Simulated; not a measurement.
# Zn2Si2Eu2, PBEsol: a self-consistent calculation at fixed positions

Program: an electronic-structure code (development build), plane waves with its own PAW datasets. The cell is strained, with displaced atoms. It was generated, and needn't be a real material.

## Input

Lengths are in Å, energies in eV and positions fractional. Keys for the starting density, mixing and convergence are left out.

```yaml
crystal:
  lattice:
    - [2.153725, 3.684758, -0.026027]
    - [-2.098991, 3.653157, -0.026057]
    - [6.1e-05, -0.060225, 8.530443]
  atoms:
    - { symbol: Zn, position: [0.341969, 0.332799, 0.245143] }
    - { symbol: Zn, position: [0.687364, 0.637399, 0.754905] }
    - { symbol: Si, position: [0.343822, 0.301405, 0.738155] }
    - { symbol: Si, position: [0.666207, 0.644924, 0.245994] }
    - { symbol: Eu, position: [0.023113, 0.004202, 0.008245], spin: 7, spin_axis: [1.0e-05, -0.00706, 0.99998] }
    - { symbol: Eu, position: [0.027845, 0.990742, 0.512146], spin: -7, spin_axis: [1.0e-05, -0.00706, 0.99998] }
kpoints:
  mp_grid: { grid: [5, 5, 2], shift: [0.0, 0.5, 0.5] }
magnetization:
  noncollinear: true
  spin_orbit: false
scf:
  occupations: { method: fermi_dirac, width: 0.0116 }
hamiltonian:
  pseudopotentials: { kind: paw }
  xc: pbesol
basis:
  ecutwfc: 420
```

## Result

- Free energy: -25136.7924 eV per cell, -4189.4654 eV per atom (its zero depends on the PAW datasets)
- Energy extrapolated to zero smearing: -25136.7916 eV per cell
- Valence electrons: 66
- k-points at the start of the run: 25
- Spin: spinor wavefunctions
- Total spin moment of the cell: about (0.0, 0.1, -14.0) μB

Electrons near each atom are the smooth valence density's integral over a sphere (radii in Å: Zn 1.40, Si 1.40, Eu 1.40). The spheres may overlap, only waves up to 11 Å⁻¹ are summed, and the values aren't ionic charges. The spin moments are the program's own, under a smooth weight round each atom that overlaps its neighbours', so an atom can show some of a neighbour's spin and they needn't add up to the total.

| Atom | Electrons | Spin moment (x, y, z), μB |
|---|---|---|
| Zn 1 | 11.48 | 0.00, 0.00, -0.03 |
| Zn 2 | 11.47 | 0.00, 0.00, -0.03 |
| Si 3 | 3.36 | 0.00, 0.00, 0.04 |
| Si 4 | 3.35 | 0.00, 0.00, 0.04 |
| Eu 5 | 14.78 | 0.00, 0.04, -6.36 |
| Eu 6 | 14.77 | 0.00, 0.04, -6.35 |

Long-wave Fourier components of the smooth valence density, as its integral over the cell times exp(-iG·r), in electrons:

| h k l | d, Å | Re | Im |
|---|---|---|---|
| 0 0 1 | 8.530 | 0.55 | 0.37 |
| 0 0 2 | 4.265 | 0.52 | -3.65 |
| 1 0 0 | 3.703 | 11.9 | -2.78 |
| 1 1 0 | 3.668 | 12.2 | -3.54 |
| 0 1 0 | 3.655 | 10.3 | -0.94 |
| 1 0 -1 | 3.405 | 13.0 | -1.17 |
| 1 0 1 | 3.388 | -13.3 | 2.12 |
| 1 1 -1 | 3.387 | -13.7 | -0.64 |
| 0 1 -1 | 3.369 | 11.8 | -0.12 |
| 1 1 1 | 3.353 | 13.1 | -0.79 |
| 0 1 1 | 3.351 | -12.3 | -1.44 |
| 0 0 3 | 2.843 | -1.25 | 0.69 |
| 1 0 -2 | 2.806 | 27.6 | -1.48 |
| 1 1 -2 | 2.801 | 25.4 | -0.24 |

This state isn't known to be the ground state.
